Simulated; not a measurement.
# Cd2Ti2O6, PBE +U: a self-consistent calculation at fixed positions

Program: an electronic-structure code (development build), plane waves with its own PAW datasets. The cell is strained, with displaced atoms. It was generated, and needn't be a real material.

## Input

Lengths are in Å, energies in eV and positions fractional. Keys for the starting density, mixing and convergence are left out.

```yaml
crystal:
  lattice:
    - [2.406101, -1.823989, -4.464251]
    - [-0.055585, 3.013951, -4.470533]
    - [3.546815, 1.772623, 4.503927]
  atoms:
    - { symbol: Cd, position: [0.360561, 0.357199, 0.042553] }
    - { symbol: Cd, position: [0.662253, 0.656279, 0.987051] }
    - { symbol: Ti, position: [0.167605, 0.152781, 0.462081] }
    - { symbol: Ti, position: [0.830131, 0.827221, 0.525736] }
    - { symbol: O, position: [0.56323, 0.967736, 0.777945] }
    - { symbol: O, position: [0.267293, 0.530777, 0.774624] }
    - { symbol: O, position: [0.987473, 0.247834, 0.766094] }
    - { symbol: O, position: [0.483713, 0.010598, 0.239215] }
    - { symbol: O, position: [0.772404, 0.486362, 0.257431] }
    - { symbol: O, position: [0.003724, 0.740621, 0.198651] }
kpoints:
  mp_grid: { grid: [4, 4, 4], shift: [0.0, 0.5, 0.5] }
magnetization:
  spin_polarized: true
  magnetic_field: 4.73
scf:
  occupations: { method: fermi_dirac }
hamiltonian:
  pseudopotentials: { kind: paw }
  xc: pbe
  hubbard:
    projectors: all-electron-ortho-atomic
    sites: [{ species: Ti, l: d, u_eff: 6.77 }]
total_charge: -2
basis:
  ecutwfc: 420
```

## Result

- Free energy: -24881.1635 eV per cell, -2488.1163 eV per atom (its zero depends on the PAW datasets)
- Energy extrapolated to zero smearing: -24881.1635 eV per cell
- Valence electrons: 102
- k-points at the start of the run: 32
- Spin: collinear
- Total spin moment of the cell: about 0.0 μB

Electrons near each atom are the smooth valence density's integral over a sphere (radii in Å: Cd 1.40, Ti 1.40, O 0.95). The spheres may overlap, only waves up to 11 Å⁻¹ are summed, and the values aren't ionic charges. The spin moments are the program's own, from other spheres that don't overlap.

| Atom | Electrons | Spin moment, μB |
|---|---|---|
| Cd 1 | 19.39 | 0.00 |
| Cd 2 | 19.99 | 0.01 |
| Ti 3 | 10.77 | -0.80 |
| Ti 4 | 11.26 | 0.67 |
| O 5 | 5.74 | 0.01 |
| O 6 | 5.79 | 0.01 |
| O 7 | 5.72 | 0.01 |
| O 8 | 5.82 | 0.02 |
| O 9 | 5.89 | -0.02 |
| O 10 | 5.84 | 0.01 |

Long-wave Fourier components of the smooth valence density, as its integral over the cell times exp(-iG·r), in electrons:

| h k l | d, Å | Re | Im |
|---|---|---|---|
| 0 0 1 | 5.077 | 18.9 | -3.60 |
| 1 0 0 | 4.476 | -9.62 | 3.24 |
| 1 1 -1 | 4.476 | -3.49 | 0.35 |
| 0 1 0 | 4.464 | -10.1 | 2.76 |
| 0 1 -1 | 4.020 | -26.5 | 0.28 |
| 1 0 -1 | 4.000 | -25.2 | -0.22 |
| 1 1 0 | 3.941 | -26.7 | 1.22 |
| 1 1 -2 | 2.975 | -22.9 | -0.25 |
| 1 0 1 | 2.950 | -21.0 | 1.51 |
| 0 1 1 | 2.935 | -21.8 | 3.14 |
| 1 -1 0 | 2.714 | 28.7 | 0.25 |
| 1 2 -1 | 2.695 | 26.4 | 0.75 |
| 2 1 -1 | 2.694 | 26.9 | -1.12 |
| 0 1 -2 | 2.572 | -7.16 | -0.56 |

This state isn't known to be the ground state.
